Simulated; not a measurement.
# HHg2La, a composed functional: a self-consistent calculation at fixed positions

Program: an electronic-structure code (development build), plane waves with its own PAW datasets. The cell is a known structure type with other elements put in, at an estimated volume. It was generated, and needn't be a real material.

## Input

Lengths are in Å, energies in eV and positions fractional. Keys for the starting density, mixing and convergence are left out.

```yaml
crystal:
  lattice:
    - [4.166139, 0.0, 0.0]
    - [0.0, 4.166139, 0.0]
    - [0.0, 0.0, 4.075789]
  atoms:
    - { symbol: H, position: [0.0, 0.0, 0.0] }
    - { symbol: Hg, position: [0.0, 0.5, 0.5] }
    - { symbol: Hg, position: [0.5, 0.0, 0.5] }
    - { symbol: La, position: [0.5, 0.5, 0.0] }
kpoints:
  mp_grid: { grid: [4, 4, 5], shift: [0.5, 0.5, 0.0] }
magnetization:
  spin_polarized: false
scf:
  occupations: { method: gaussian, width: 0.0748 }
  lower_state_search: "off"
hamiltonian:
  pseudopotentials: { kind: paw }
  xc: { exchange: { rpbe: 0.87, slater: 0.13 }, correlation: pbe }
basis:
  ecutwfc: 420
```

## Result

- Free energy: -33793.4729 eV per cell, -8448.3682 eV per atom (its zero depends on the PAW datasets)
- Energy extrapolated to zero smearing: -33793.4694 eV per cell
- Valence electrons: 52
- k-points at the start of the run: 9
- Spin: not polarised

Electrons near each atom are the smooth valence density's integral over a sphere (radii in Å: H 0.66, Hg 1.40, La 1.40). The spheres may overlap, only waves up to 11 Å⁻¹ are summed, and the values aren't ionic charges.

| Atom | Electrons |
|---|---|
| H 1 | 0.55 |
| Hg 2 | 18.87 |
| Hg 3 | 18.87 |
| La 4 | 8.50 |

Long-wave Fourier components of the smooth valence density, as its integral over the cell times exp(-iG·r), in electrons:

| h k l | d, Å | Re | Im |
|---|---|---|---|
| 0 1 0 | 4.166 | -5.41 | 0.00 |
| 1 0 0 | 4.166 | -5.41 | 0.00 |
| 0 0 1 | 4.076 | -23.6 | 0.00 |
| 1 1 0 | 2.946 | -20.0 | 0.00 |
| 1 -1 0 | 2.946 | -20.0 | 0.00 |
| 0 1 1 | 2.913 | -3.07 | 0.00 |
| 0 1 -1 | 2.913 | -3.07 | 0.00 |
| 1 0 1 | 2.913 | -3.07 | 0.00 |
| 1 0 -1 | 2.913 | -3.07 | 0.00 |
| 1 1 1 | 2.388 | 22.8 | 0.00 |
| 1 1 -1 | 2.388 | 22.8 | 0.00 |
| 1 -1 1 | 2.388 | 22.8 | 0.00 |
| 1 -1 -1 | 2.388 | 22.8 | 0.00 |
| 0 2 0 | 2.083 | 18.6 | 0.00 |

This state isn't known to be the ground state.
